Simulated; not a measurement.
# F6TlCs3, PBE: a self-consistent calculation at fixed positions

Program: an electronic-structure code (development build), plane waves with its own PAW datasets. The cell is disordered. It was generated, and needn't be a real material.

## Input

Lengths are in Å, energies in eV and positions fractional. Keys for the starting density, mixing and convergence are left out.

```yaml
crystal:
  lattice:
    - [5.653483, 0.113865, -1.193061]
    - [-1.688856, 6.541245, -1.489493]
    - [0.587298, 0.557161, 6.385463]
  atoms:
    - { symbol: F, position: [0.788796, 0.773482, 0.657896] }
    - { symbol: F, position: [0.553509, 0.778881, 0.464492] }
    - { symbol: F, position: [0.64324, 0.415954, 0.557972] }
    - { symbol: F, position: [0.884967, 0.3131, 0.628071] }
    - { symbol: Tl, position: [0.178365, 0.922632, 0.754592] }
    - { symbol: F, position: [0.920328, 0.590726, 0.750435] }
    - { symbol: F, position: [0.544887, 0.844264, 0.754966] }
    - { symbol: Cs, position: [0.947613, 0.55412, 0.296951] }
    - { symbol: Cs, position: [0.357861, 0.46124, 0.863404] }
    - { symbol: Cs, position: [0.307505, 0.097533, 0.294504] }
kpoints:
  mp_grid: { grid: [3, 3, 3], shift: [0.0, 0.5, 0.5] }
magnetization:
  spin_polarized: false
scf:
  occupations: { method: fermi_dirac }
  lower_state_search: "off"
hamiltonian:
  pseudopotentials: { kind: paw }
  xc: pbe
basis:
  ecutwfc: 420
```

## Result

- Free energy: -33297.6646 eV per cell, -3329.7665 eV per atom (its zero depends on the PAW datasets)
- Energy extrapolated to zero smearing: -33297.5611 eV per cell
- Valence electrons: 82
- k-points at the start of the run: 14
- Spin: not polarised

Electrons near each atom are the smooth valence density's integral over a sphere (radii in Å: F 0.96, Tl 1.40, Cs 1.40). The spheres may overlap, only waves up to 11 Å⁻¹ are summed, and the values aren't ionic charges.

| Atom | Electrons |
|---|---|
| F 1 | 6.64 |
| F 2 | 6.63 |
| F 3 | 6.67 |
| F 4 | 6.62 |
| Tl 5 | 11.27 |
| F 6 | 6.63 |
| F 7 | 6.68 |
| Cs 8 | 6.70 |
| Cs 9 | 6.71 |
| Cs 10 | 6.69 |

Long-wave Fourier components of the smooth valence density, as its integral over the cell times exp(-iG·r), in electrons:

| h k l | d, Å | Re | Im |
|---|---|---|---|
| 0 1 0 | 6.702 | -5.88 | 14.8 |
| 0 0 1 | 6.293 | -20.1 | 28.1 |
| 1 0 0 | 5.629 | -0.20 | 5.01 |
| 0 1 -1 | 5.059 | 14.4 | -2.93 |
| 1 -1 0 | 4.801 | -1.49 | -12.4 |
| 1 0 -1 | 4.535 | 7.97 | -17.9 |
| 0 1 1 | 4.227 | -8.71 | -2.17 |
| 1 1 0 | 3.945 | -11.2 | -18.2 |
| 1 0 1 | 3.923 | -3.27 | -11.2 |
| 1 -1 1 | 3.824 | 3.07 | 2.80 |
| 1 -1 -1 | 3.810 | 0.34 | 0.85 |
| 1 1 -1 | 3.704 | -2.55 | 8.30 |
| 0 2 0 | 3.351 | -0.02 | 15.2 |
| 0 2 -1 | 3.204 | 27.3 | -5.34 |

This state isn't known to be the ground state.
